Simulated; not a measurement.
# GeCu2Se4Cd, HSE06: a self-consistent calculation at fixed positions

Program: an electronic-structure code (development build), plane waves with its own PAW datasets. The cell is strained, with displaced atoms. It was generated, and needn't be a real material.

## Input

Lengths are in Å, energies in eV and positions fractional. Keys for the starting density, mixing and convergence are left out.

```yaml
crystal:
  lattice:
    - [-0.003119, 5.547215, 0.004627]
    - [5.930367, -0.003119, -0.099345]
    - [3.05914, 2.767599, -5.495608]
  atoms:
    - { symbol: Ge, position: [0.539669, 0.486315, 0.019887] }
    - { symbol: Cu, position: [0.266884, 0.814066, 0.458115] }
    - { symbol: Cu, position: [0.764689, 0.258699, 0.526439] }
    - { symbol: Se, position: [0.353959, 0.405282, 0.724638] }
    - { symbol: Se, position: [0.63877, 0.175508, 0.254292] }
    - { symbol: Se, position: [0.904317, 0.867881, 0.723351] }
    - { symbol: Se, position: [0.103929, 0.581563, 0.339014] }
    - { symbol: Cd, position: [0.029123, 0.021738, 0.927757] }
kpoints:
  mp_grid: { grid: [2, 2, 2], shift: [0, 0, 0] }
magnetization:
  spin_polarized: false
scf:
  occupations: { method: gaussian, width: 0.0225 }
hamiltonian:
  pseudopotentials: { kind: paw }
  xc: hse06
basis:
  ecutwfc: 420
```

## Result

The hybrid ran on the mesh above. Its free energy and density were then corrected to a 4×4×4 mesh, by adding the change that a PBE run showed between the two meshes.

- Free energy: -47684.6594 eV per cell, -5960.5824 eV per atom (its zero depends on the PAW datasets)
- Valence electrons: 136
- k-points at the start of the run: 8
- Spin: not polarised

Electrons near each atom are the smooth valence density's integral over a sphere (radii in Å: Ge 1.40, Cu 1.40, Se 1.40, Cd 1.40). The spheres may overlap, only waves up to 11 Å⁻¹ are summed, and the values aren't ionic charges.

| Atom | Electrons |
|---|---|
| Ge 1 | 13.06 |
| Cu 2 | 18.89 |
| Cu 3 | 18.80 |
| Se 4 | 15.15 |
| Se 5 | 15.42 |
| Se 6 | 15.40 |
| Se 7 | 15.21 |
| Cd 8 | 18.95 |

Long-wave Fourier components of the smooth valence density, as its integral over the cell times exp(-iG·r), in electrons:

| h k l | d, Å | Re | Im |
|---|---|---|---|
| 0 0 1 | 5.446 | -18.6 | 6.18 |
| 0 1 1 | 5.283 | 3.28 | 3.72 |
| 0 1 0 | 5.133 | 2.84 | -7.84 |
| 1 0 0 | 4.946 | 10.0 | -1.20 |
| 1 0 1 | 4.940 | -1.28 | 16.2 |
| 1 -1 0 | 4.052 | -6.31 | -8.48 |
| 1 1 1 | 4.048 | -6.43 | -0.94 |
| 1 -1 -1 | 3.290 | 57.6 | -50.1 |
| 1 1 2 | 3.284 | 42.2 | -44.4 |
| 1 1 0 | 3.215 | 53.4 | 28.0 |
| 1 -1 1 | 3.213 | 49.6 | 47.4 |
| 0 1 2 | 3.144 | -10.0 | 9.88 |
| 0 1 -1 | 3.050 | 3.49 | -11.1 |
| 1 0 -1 | 3.040 | -2.33 | -6.22 |

This state isn't known to be the ground state.
